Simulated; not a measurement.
# PdTe, a composed functional: a self-consistent calculation at fixed positions

Program: an electronic-structure code (development build), plane waves with its own PAW datasets. The cell is a known structure type with other elements put in, at an estimated volume. It was generated, and needn't be a real material.

## Input

Lengths are in Å, energies in eV and positions fractional. Keys for the starting density, mixing and convergence are left out.

```yaml
crystal:
  lattice:
    - [0.0, 3.04103776, 3.04103776]
    - [3.04103776, 0.0, 3.04103776]
    - [3.04103776, 3.04103776, 0.0]
  atoms:
    - { symbol: Pd, position: [0.0, 0.0, 0.0] }
    - { symbol: Te, position: [0.25, 0.25, 0.25] }
kpoints:
  mp_grid: { grid: [3, 3, 3], shift: [0, 0, 0] }
magnetization:
  spin_polarized: false
scf:
  occupations: { method: fermi_dirac }
hamiltonian:
  pseudopotentials: { kind: paw }
  xc: { exchange: pbe, correlation: pbe, exx: { coeff: 0.097 } }
basis:
  ecutwfc: 420
```

## Result

The hybrid ran on the mesh above. Its free energy and density were then corrected to a 5×5×5 mesh, by adding the change that a PBE run showed between the two meshes.

- Free energy: -13955.1540 eV per cell, -6977.5770 eV per atom (its zero depends on the PAW datasets)
- Valence electrons: 34
- k-points at the start of the run: 4
- Spin: not polarised

Electrons near each atom are the smooth valence density's integral over a sphere (radii in Å: Pd 1.40, Te 1.40). The spheres may overlap, only waves up to 11 Å⁻¹ are summed, and the values aren't ionic charges.

| Atom | Electrons |
|---|---|
| Pd 1 | 17.32 |
| Te 2 | 14.10 |

Long-wave Fourier components of the smooth valence density, as its integral over the cell times exp(-iG·r), in electrons:

| h k l | d, Å | Re | Im |
|---|---|---|---|
| 0 0 1 | 3.511 | 13.0 | -10.5 |
| 0 1 0 | 3.511 | 13.0 | -10.5 |
| 1 0 0 | 3.511 | 13.0 | -10.5 |
| 1 1 1 | 3.511 | 13.0 | 10.5 |
| 0 1 1 | 3.041 | 2.31 | 0.00 |
| 1 0 1 | 3.041 | 2.31 | 0.00 |
| 1 1 0 | 3.041 | 2.31 | 0.00 |
| 1 2 1 | 2.150 | 14.8 | 0.00 |
| 2 1 1 | 2.150 | 14.8 | 0.00 |
| 0 1 -1 | 2.150 | 14.8 | 0.00 |
| 1 0 -1 | 2.150 | 14.8 | 0.00 |
| 1 1 2 | 2.150 | 14.8 | 0.00 |
| 1 -1 0 | 2.150 | 14.8 | 0.00 |
| 0 1 2 | 1.834 | 6.41 | 5.28 |

This state isn't known to be the ground state.
